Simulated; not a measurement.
# Te8H4, r2SCAN: a self-consistent calculation at fixed positions

Program: an electronic-structure code (development build), plane waves with its own PAW datasets. The cell is a known structure type with other elements put in, then strained and with its atoms displaced. It was generated, and needn't be a real material.

## Input

Lengths are in Å, energies in eV and positions fractional. Keys for the starting density, mixing and convergence are left out.

```yaml
crystal:
  lattice:
    - [6.145499, 0.001845, -0.002478]
    - [0.001011, 3.367992, 0.000264]
    - [-0.924607, 0.000777, 13.43828]
  atoms:
    - { symbol: Te, position: [0.488584, 0.786336, 0.363461] }
    - { symbol: Te, position: [0.45218, 0.128139, 0.634588] }
    - { symbol: Te, position: [0.604191, 0.220717, 0.117328] }
    - { symbol: Te, position: [0.377859, 0.636549, 0.889856] }
    - { symbol: Te, position: [0.04749, 0.746498, 0.13053] }
    - { symbol: Te, position: [0.881848, 0.299041, 0.844053] }
    - { symbol: H, position: [0.300101, 0.807293, 0.486339] }
    - { symbol: H, position: [0.648545, 0.238596, 0.465701] }
    - { symbol: Te, position: [0.072487, 0.300001, 0.389631] }
    - { symbol: Te, position: [0.902128, 0.657219, 0.606254] }
    - { symbol: H, position: [0.258763, 0.259229, 0.989479] }
    - { symbol: H, position: [0.861517, 0.893234, 0.98963] }
kpoints:
  mp_grid: { grid: [3, 5, 2], shift: [0.5, 0.5, 0.0] }
magnetization:
  spin_polarized: false
scf:
  occupations: { method: methfessel_paxton, width: 0.2184 }
  lower_state_search: "off"
hamiltonian:
  pseudopotentials: { kind: paw }
  xc: r2scan
basis:
  ecutwfc: 500
```

## Result

- Free energy: -56013.5689 eV per cell, -4667.7974 eV per atom (its zero depends on the PAW datasets)
- Energy extrapolated to zero smearing: -56013.5727 eV per cell
- Valence electrons: 132
- k-points at the start of the run: 16
- Spin: not polarised

Electrons near each atom are the smooth valence density's integral over a sphere (radii in Å: Te 1.40, H 0.66). The spheres may overlap, only waves up to 11 Å⁻¹ are summed, and the values aren't ionic charges.

| Atom | Electrons |
|---|---|
| Te 1 | 13.92 |
| Te 2 | 13.89 |
| Te 3 | 13.90 |
| Te 4 | 13.89 |
| Te 5 | 13.89 |
| Te 6 | 13.87 |
| H 7 | 0.52 |
| H 8 | 0.50 |
| Te 9 | 13.92 |
| Te 10 | 13.87 |
| H 11 | 0.53 |
| H 12 | 0.50 |

Long-wave Fourier components of the smooth valence density, as its integral over the cell times exp(-iG·r), in electrons:

| h k l | d, Å | Re | Im |
|---|---|---|---|
| 0 0 1 | 13.438 | -1.86 | 0.41 |
| 0 0 2 | 6.719 | 3.28 | -0.42 |
| 1 0 0 | 6.131 | -1.05 | 0.60 |
| 1 0 -1 | 5.729 | 4.80 | 3.36 |
| 1 0 1 | 5.438 | -5.49 | 2.52 |
| 1 0 -2 | 4.693 | -13.6 | -1.07 |
| 0 0 3 | 4.479 | -3.09 | -3.90 |
| 1 0 2 | 4.381 | 14.1 | -4.58 |
| 1 0 -3 | 3.742 | -15.4 | -3.06 |
| 1 0 3 | 3.503 | -14.5 | -12.6 |
| 0 1 0 | 3.368 | -6.80 | -0.86 |
| 0 0 4 | 3.360 | -72.5 | -4.28 |
| 0 1 1 | 3.267 | 0.50 | -6.73 |
| 0 1 -1 | 3.267 | -10.0 | 4.76 |

This state isn't known to be the ground state.
